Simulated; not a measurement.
# Tl2Au6Rb4, r2SCAN: a self-consistent calculation at fixed positions

Program: an electronic-structure code (development build), plane waves with its own PAW datasets. The cell is a slab in vacuum. It was generated, and needn't be a real material.

## Input

Lengths are in Å, energies in eV and positions fractional. Keys for the starting density, mixing and convergence are left out.

```yaml
crystal:
  lattice:
    - [10.478065, 0.0, 0.0]
    - [-0.310856, 6.700214, 0.0]
    - [0.0, 0.0, 17.575454]
  atoms:
    - { symbol: Tl, position: [0.437266, 0.49706, 0.019109] }
    - { symbol: Tl, position: [0.715664, 0.527918, 0.142162] }
    - { symbol: Au, position: [0.307272, 0.212681, 0.091764] }
    - { symbol: Au, position: [0.344544, 0.824539, 0.093221] }
    - { symbol: Au, position: [0.878669, 0.790967, 0.053216] }
    - { symbol: Au, position: [0.844071, 0.200096, 0.074048] }
    - { symbol: Au, position: [0.092417, 0.941272, 0.074068] }
    - { symbol: Au, position: [0.225013, 0.989013, 0.198167] }
    - { symbol: Rb, position: [0.902989, 0.013297, 0.2606] }
    - { symbol: Rb, position: [0.553542, 0.987145, 0.178789] }
    - { symbol: Rb, position: [0.068403, 0.503388, 0.193855] }
    - { symbol: Rb, position: [0.42332, 0.503196, 0.254818] }
kpoints:
  mp_grid: { grid: [2, 3, 1], shift: [0.0, 0.5, 0.0] }
magnetization:
  spin_polarized: false
scf:
  occupations: { method: fermi_dirac }
  lower_state_search: "off"
hamiltonian:
  pseudopotentials: { kind: paw }
  xc: r2scan
basis:
  ecutwfc: 500
```

## Result

- Free energy: -115007.3474 eV per cell, -9583.9456 eV per atom (its zero depends on the PAW datasets)
- Energy extrapolated to zero smearing: -115007.2862 eV per cell
- Valence electrons: 176
- k-points at the start of the run: 4
- Spin: not polarised

Electrons near each atom are the smooth valence density's integral over a sphere (radii in Å: Tl 1.40, Au 1.40, Rb 1.40). The spheres may overlap, only waves up to 11 Å⁻¹ are summed, and the values aren't ionic charges.

| Atom | Electrons |
|---|---|
| Tl 1 | 11.28 |
| Tl 2 | 11.26 |
| Au 3 | 17.99 |
| Au 4 | 18.01 |
| Au 5 | 17.86 |
| Au 6 | 17.74 |
| Au 7 | 17.95 |
| Au 8 | 18.02 |
| Rb 9 | 7.44 |
| Rb 10 | 7.51 |
| Rb 11 | 7.45 |
| Rb 12 | 7.45 |

Long-wave Fourier components of the smooth valence density, as its integral over the cell times exp(-iG·r), in electrons:

| h k l | d, Å | Re | Im |
|---|---|---|---|
| 0 0 1 | 17.576 | 115 | -106 |
| 1 0 0 | 10.467 | 10.1 | -25.1 |
| 1 0 1 | 8.993 | -11.0 | -18.5 |
| 1 0 -1 | 8.993 | 27.7 | -7.94 |
| 0 0 2 | 8.788 | 17.6 | -108 |
| 1 0 2 | 6.730 | -11.5 | -0.49 |
| 1 0 -2 | 6.730 | 23.4 | 15.1 |
| 0 1 0 | 6.700 | 32.3 | 8.30 |
| 0 1 1 | 6.261 | 23.5 | -16.2 |
| 0 1 -1 | 6.261 | 17.4 | 30.2 |
| 0 0 3 | 5.859 | -15.6 | -59.9 |
| 1 -1 0 | 5.766 | 24.9 | -25.8 |
| 1 1 0 | 5.528 | 28.6 | -17.4 |
| 1 -1 1 | 5.478 | 0.62 | -28.1 |

This state isn't known to be the ground state.
